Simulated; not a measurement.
# WC3, PBE: a self-consistent calculation at fixed positions

Program: an electronic-structure code (development build), plane waves with its own PAW datasets. The cell is a known structure type with other elements put in, then strained and with its atoms displaced. It was generated, and needn't be a real material.

## Input

Lengths are in Å, energies in eV and positions fractional. Keys for the starting density, mixing and convergence are left out.

```yaml
crystal:
  lattice:
    - [0.00591, 3.37024, -0.018245]
    - [3.355479, 0.00591, 0.020038]
    - [1.658419, 1.708357, -3.754462]
  atoms:
    - { symbol: W, position: [0.538847, 0.485322, 0.984221] }
    - { symbol: C, position: [0.004777, 0.958985, 0.0212] }
    - { symbol: C, position: [0.667371, 0.15389, 0.560905] }
    - { symbol: C, position: [0.210995, 0.756794, 0.519585] }
kpoints:
  mp_grid: { grid: [6, 6, 5], shift: [0.5, 0.5, 0.5] }
magnetization:
  spin_polarized: false
scf:
  occupations: { method: fermi_dirac, width: 0.0592 }
  lower_state_search: "off"
hamiltonian:
  pseudopotentials: { kind: paw }
  xc: pbe
basis:
  ecutwfc: 420
```

## Result

- Free energy: -11127.7069 eV per cell, -2781.9267 eV per atom (its zero depends on the PAW datasets)
- Energy extrapolated to zero smearing: -11127.6943 eV per cell
- Valence electrons: 26
- k-points at the start of the run: 90
- Spin: not polarised

Electrons near each atom are the smooth valence density's integral over a sphere (radii in Å: W 1.40, C 1.06). The spheres may overlap, only waves up to 11 Å⁻¹ are summed, and the values aren't ionic charges.

| Atom | Electrons |
|---|---|
| W 1 | 12.26 |
| C 2 | 3.47 |
| C 3 | 3.40 |
| C 4 | 3.35 |

Long-wave Fourier components of the smooth valence density, as its integral over the cell times exp(-iG·r), in electrons:

| h k l | d, Å | Re | Im |
|---|---|---|---|
| 0 0 1 | 3.755 | 6.35 | 1.90 |
| 1 0 1 | 3.087 | -5.05 | 0.70 |
| 0 1 0 | 3.077 | -3.80 | 0.33 |
| 1 0 0 | 3.062 | -5.40 | 1.59 |
| 0 1 1 | 3.050 | -5.75 | -1.14 |
| 1 1 1 | 2.382 | 4.05 | -1.39 |
| 1 -1 0 | 2.373 | 3.33 | -2.51 |
| 1 -1 1 | 2.021 | 7.00 | -1.69 |
| 1 0 2 | 2.020 | -2.50 | -0.28 |
| 0 1 -1 | 2.018 | -3.60 | 0.05 |
| 1 1 0 | 2.012 | 6.52 | 0.85 |
| 1 1 2 | 2.011 | 7.29 | 0.50 |
| 1 0 -1 | 1.999 | -1.92 | 1.71 |
| 0 1 2 | 1.995 | -2.39 | -1.17 |

This state isn't known to be the ground state.
